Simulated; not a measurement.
# Ru2O4, r2SCAN: a self-consistent calculation at fixed positions

Program: an electronic-structure code (development build), plane waves with its own PAW datasets. The cell matches entry 2101931 of the Crystallography Open Database, at 0.961 times its volume per atom.

## Input

Lengths are in Å, energies in eV and positions fractional. Keys for the starting density, mixing and convergence are left out.

```yaml
crystal:
  lattice:
    - [4.4275543, 0.0, 0.0]
    - [0.0, 4.37643487, 0.0]
    - [0.0, 0.0, 3.05275749]
  atoms:
    - { symbol: Ru, position: [0.0, 0.0, 0.0] }
    - { symbol: Ru, position: [0.5, 0.5, 0.5] }
    - { symbol: O, position: [0.3101, 0.3005, 0.0] }
    - { symbol: O, position: [0.6899, 0.6995, 0.0] }
    - { symbol: O, position: [0.8101, 0.1995, 0.5] }
    - { symbol: O, position: [0.1899, 0.8005, 0.5] }
kpoints:
  mp_grid: { grid: [4, 4, 6], shift: [0.0, 0.5, 0.5] }
magnetization:
  spin_polarized: false
scf:
  occupations: { method: fermi_dirac }
  lower_state_search: "off"
hamiltonian:
  pseudopotentials: { kind: paw }
  xc: r2scan
basis:
  ecutwfc: 500
```

## Result

- Free energy: -14052.3337 eV per cell, -2342.0556 eV per atom (its zero depends on the PAW datasets)
- Energy extrapolated to zero smearing: -14052.2883 eV per cell
- Valence electrons: 56
- k-points at the start of the run: 18
- Spin: not polarised

Electrons near each atom are the smooth valence density's integral over a sphere (radii in Å: Ru 1.40, O 0.95). The spheres may overlap, only waves up to 11 Å⁻¹ are summed, and the values aren't ionic charges.

| Atom | Electrons |
|---|---|
| Ru 1 | 16.18 |
| Ru 2 | 16.18 |
| O 3 | 5.83 |
| O 4 | 5.83 |
| O 5 | 5.83 |
| O 6 | 5.83 |

Long-wave Fourier components of the smooth valence density, as its integral over the cell times exp(-iG·r), in electrons:

| h k l | d, Å | Re | Im |
|---|---|---|---|
| 1 1 0 | 3.112 | 21.6 | 0.00 |
| 1 -1 0 | 3.112 | 21.6 | 0.00 |
| 1 0 1 | 2.513 | 10.2 | 0.00 |
| 1 0 -1 | 2.513 | 10.2 | 0.00 |
| 0 1 1 | 2.504 | 11.0 | 0.00 |
| 0 1 -1 | 2.504 | 11.0 | 0.00 |
| 2 0 0 | 2.214 | 3.61 | 0.00 |
| 0 2 0 | 2.188 | 2.48 | 0.00 |
| 1 1 1 | 2.179 | -11.8 | 0.00 |
| 1 1 -1 | 2.179 | -11.8 | 0.00 |
| 1 -1 1 | 2.179 | 11.8 | 0.00 |
| 1 -1 -1 | 2.179 | 11.8 | 0.00 |
| 2 1 0 | 1.975 | 7.84 | 0.00 |
| 2 -1 0 | 1.975 | -7.84 | 0.00 |

This state isn't known to be the ground state.
